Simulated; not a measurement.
# Dy2Cl4, r2SCAN: a self-consistent calculation at fixed positions

Program: an electronic-structure code (development build), plane waves with its own PAW datasets. The cell is a known structure type with other elements put in, at an estimated volume. It was generated, and needn't be a real material.

## Input

Lengths are in Å, energies in eV and positions fractional. Keys for the starting density, mixing and convergence are left out.

```yaml
crystal:
  lattice:
    - [3.27660489, 3.27660489, 0.0]
    - [-3.27660489, 3.27660489, 0.0]
    - [0.0, 0.0, 6.55320977]
  atoms:
    - { symbol: Dy, position: [0.0, 0.0, 0.0], spin: 4.0 }
    - { symbol: Dy, position: [0.5, 0.5, 0.5], spin: 4.0 }
    - { symbol: Cl, position: [0.5, 0.0, 0.25] }
    - { symbol: Cl, position: [0.0, 0.5, 0.75] }
    - { symbol: Cl, position: [0.5, 0.0, 0.75] }
    - { symbol: Cl, position: [0.0, 0.5, 0.25] }
kpoints:
  mp_grid: { grid: [4, 4, 3], shift: [0.0, 0.0, 0.5] }
magnetization:
  spin_polarized: true
scf:
  occupations: { method: fermi_dirac, width: 0.0203 }
hamiltonian:
  pseudopotentials: { kind: paw }
  xc: r2scan
basis:
  ecutwfc: 500
```

## Result

- Free energy: -25585.2667 eV per cell, -4264.2111 eV per atom (its zero depends on the PAW datasets)
- Energy extrapolated to zero smearing: -25585.2613 eV per cell
- Valence electrons: 68
- k-points at the start of the run: 26 (the crystal's symmetry wasn't imposed)
- Spin: collinear
- Total spin moment of the cell: about 8.2 μB

Electrons near each atom are the smooth valence density's integral over a sphere (radii in Å: Dy 1.40, Cl 1.28). The spheres may overlap, only waves up to 11 Å⁻¹ are summed, and the values aren't ionic charges. The spin moments are the program's own, from other spheres that don't overlap.

| Atom | Electrons | Spin moment, μB |
|---|---|---|
| Dy 1 | 17.91 | 4.10 |
| Dy 2 | 17.91 | 4.10 |
| Cl 3 | 6.34 | -0.01 |
| Cl 4 | 6.34 | -0.01 |
| Cl 5 | 6.34 | -0.01 |
| Cl 6 | 6.34 | -0.01 |

Long-wave Fourier components of the smooth valence density, as the integral over the cell of the density times exp(-iG·r), in electrons:

| h k l | d, Å | Re | Im |
|---|---|---|---|
| 0 1 1 | 3.784 | 29.3 | 0.00 |
| 0 1 -1 | 3.784 | 29.3 | 0.00 |
| 1 0 1 | 3.784 | 29.3 | 0.00 |
| 1 0 -1 | 3.784 | 29.3 | 0.00 |
| 1 1 0 | 3.277 | 11.1 | 0.00 |
| 1 -1 0 | 3.277 | 11.1 | 0.00 |
| 0 0 2 | 3.277 | 11.1 | 0.00 |
| 0 2 0 | 2.317 | 29.5 | 0.00 |
| 2 0 0 | 2.317 | 29.5 | 0.00 |
| 1 1 2 | 2.317 | 29.5 | 0.00 |
| 1 1 -2 | 2.317 | 29.5 | 0.00 |
| 1 -1 2 | 2.317 | 29.5 | 0.00 |
| 1 -1 -2 | 2.317 | 29.5 | 0.00 |
| 1 2 1 | 1.976 | 17.3 | 0.00 |

This state isn't known to be the ground state. An open f shell has many self-consistent states, and a run often ends in a higher one.
